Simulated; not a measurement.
# Sn2Be4N2, r2SCAN with spin-orbit coupling: a self-consistent calculation at fixed positions

Program: an electronic-structure code (development build), plane waves with its own PAW datasets. The cell is a known structure type with other elements put in, at an estimated volume. It was generated, and needn't be a real material.

## Input

Lengths are in Å, energies in eV and positions fractional. Keys for the starting density, mixing and convergence are left out.

```yaml
crystal:
  lattice:
    - [2.906311, 0.0, 0.0]
    - [1.453156, -8.312445, 0.0]
    - [0.0, 0.0, -4.088749]
  atoms:
    - { symbol: Sn, position: [0.03863, 0.92274, 0.75] }
    - { symbol: Sn, position: [0.96137, 0.07726, 0.25] }
    - { symbol: Be, position: [0.21876, 0.56248, 0.75] }
    - { symbol: Be, position: [0.78124, 0.43752, 0.25] }
    - { symbol: "N", position: [0.80094, 0.39812, 0.75] }
    - { symbol: "N", position: [0.19906, 0.60188, 0.25] }
    - { symbol: Be, position: [0.37994, 0.24012, 0.75] }
    - { symbol: Be, position: [0.62006, 0.75988, 0.25] }
kpoints:
  mp_grid: { grid: [6, 2, 5], shift: [0.5, 0.5, 0.5] }
magnetization:
  noncollinear: true
  spin_orbit: true
scf:
  occupations: { method: fermi_dirac }
hamiltonian:
  pseudopotentials: { kind: paw_fr }
  xc: r2scan
total_charge: -1
basis:
  ecutwfc: 500
```

## Result

- Free energy: -13185.3858 eV per cell, -1648.1732 eV per atom (its zero depends on the PAW datasets)
- Energy extrapolated to zero smearing: -13185.3487 eV per cell
- Valence electrons: 47
- k-points at the start of the run: 18
- Spin: spinor wavefunctions, with every site's spin moment under 0.01 μB

Electrons near each atom are the smooth valence density's integral over a sphere (radii in Å: Sn 1.40, Be 1.31, N 1.02). The spheres may overlap, only waves up to 11 Å⁻¹ are summed, and the values aren't ionic charges.

| Atom | Electrons |
|---|---|
| Sn 1 | 12.89 |
| Sn 2 | 12.89 |
| Be 3 | 1.92 |
| Be 4 | 1.92 |
| N 5 | 4.89 |
| N 6 | 4.89 |
| Be 7 | 1.91 |
| Be 8 | 1.91 |

Long-wave Fourier components of the smooth valence density, as its integral over the cell times exp(-iG·r), in electrons:

| h k l | d, Å | Re | Im |
|---|---|---|---|
| 0 1 0 | 8.312 | 12.2 | 0.00 |
| 0 2 0 | 4.156 | 13.4 | 0.00 |
| 0 1 1 | 3.669 | -3.12 | 0.00 |
| 0 1 -1 | 3.669 | 3.12 | 0.00 |
| 0 2 1 | 2.915 | -19.0 | 0.00 |
| 0 2 -1 | 2.915 | 19.0 | 0.00 |
| 1 0 0 | 2.863 | 16.9 | 0.00 |
| 1 1 0 | 2.863 | 16.9 | 0.00 |
| 0 3 0 | 2.771 | 3.35 | 0.00 |
| 1 2 0 | 2.574 | 5.61 | 0.00 |
| 1 -1 0 | 2.574 | 5.61 | 0.00 |
| 1 0 1 | 2.345 | -1.46 | 0.00 |
| 1 0 -1 | 2.345 | 1.46 | 0.00 |
| 1 1 1 | 2.345 | 1.46 | 0.00 |

This state isn't known to be the ground state.
